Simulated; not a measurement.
# K2NaF6Mo, a composed functional: a self-consistent calculation at fixed positions

Program: an electronic-structure code (development build), plane waves with its own PAW datasets. The cell is strained, with displaced atoms. It was generated, and needn't be a real material.

## Input

Lengths are in Å, energies in eV and positions fractional. Keys for the starting density, mixing and convergence are left out.

```yaml
crystal:
  lattice:
    - [0.017108, 4.260583, 4.278781]
    - [4.321517, -0.00458, 4.30047]
    - [4.331101, 4.291856, -0.014164]
  atoms:
    - { symbol: K, position: [0.249709, 0.251248, 0.24863] }
    - { symbol: K, position: [0.749335, 0.750638, 0.749302] }
    - { symbol: Na, position: [0.501595, 0.503783, 0.492675] }
    - { symbol: F, position: [0.755357, 0.245177, 0.244361] }
    - { symbol: F, position: [0.241397, 0.756902, 0.242538] }
    - { symbol: F, position: [0.238145, 0.768918, 0.754438] }
    - { symbol: F, position: [0.757732, 0.244535, 0.765914] }
    - { symbol: F, position: [0.241372, 0.231681, 0.766084] }
    - { symbol: F, position: [0.755782, 0.757932, 0.244574] }
    - { symbol: Mo, position: [0.002834, 0.999877, 0.989341] }
kpoints:
  mp_grid: { grid: [4, 4, 4], shift: [0.0, 0.0, 0.0] }
magnetization:
  spin_polarized: false
scf:
  occupations: { method: fermi_dirac }
  lower_state_search: "off"
hamiltonian:
  pseudopotentials: { kind: paw }
  xc: { exchange: r2scan, correlation: pbe }
basis:
  ecutwfc: 500
```

## Result

- Free energy: -14409.0140 eV per cell, -1440.9014 eV per atom (its zero depends on the PAW datasets)
- Energy extrapolated to zero smearing: -14408.8106 eV per cell
- Valence electrons: 83
- k-points at the start of the run: 36
- Spin: not polarised

Electrons near each atom are the smooth valence density's integral over a sphere (radii in Å: K 1.40, Na 1.40, F 0.96, Mo 1.40). The spheres may overlap, only waves up to 11 Å⁻¹ are summed, and the values aren't ionic charges.

| Atom | Electrons |
|---|---|
| K 1 | 7.79 |
| K 2 | 7.79 |
| Na 3 | 8.53 |
| F 4 | 6.74 |
| F 5 | 6.75 |
| F 6 | 6.77 |
| F 7 | 6.77 |
| F 8 | 6.77 |
| F 9 | 6.75 |
| Mo 10 | 12.74 |

Long-wave Fourier components of the smooth valence density, as the integral over the cell of the density times exp(-iG·r), in electrons:

| h k l | d, Å | Re | Im |
|---|---|---|---|
| 0 0 1 | 4.984 | 5.25 | 0.23 |
| 0 1 0 | 4.969 | 5.50 | 0.19 |
| 1 1 1 | 4.962 | 5.55 | 0.36 |
| 1 0 0 | 4.935 | 4.89 | -0.06 |
| 0 1 1 | 4.318 | 17.3 | 0.95 |
| 1 1 0 | 4.297 | 17.4 | -1.24 |
| 1 0 1 | 4.278 | 17.4 | 0.94 |
| 1 1 2 | 3.049 | 13.7 | 1.92 |
| 1 2 1 | 3.048 | 13.7 | 0.19 |
| 0 1 -1 | 3.044 | 13.7 | -2.64 |
| 1 0 -1 | 3.043 | 13.6 | -1.41 |
| 1 -1 0 | 3.030 | 13.6 | -1.03 |
| 2 1 1 | 3.019 | 13.6 | 0.43 |
| 0 1 2 | 2.606 | 0.45 | 0.43 |

This state isn't known to be the ground state.
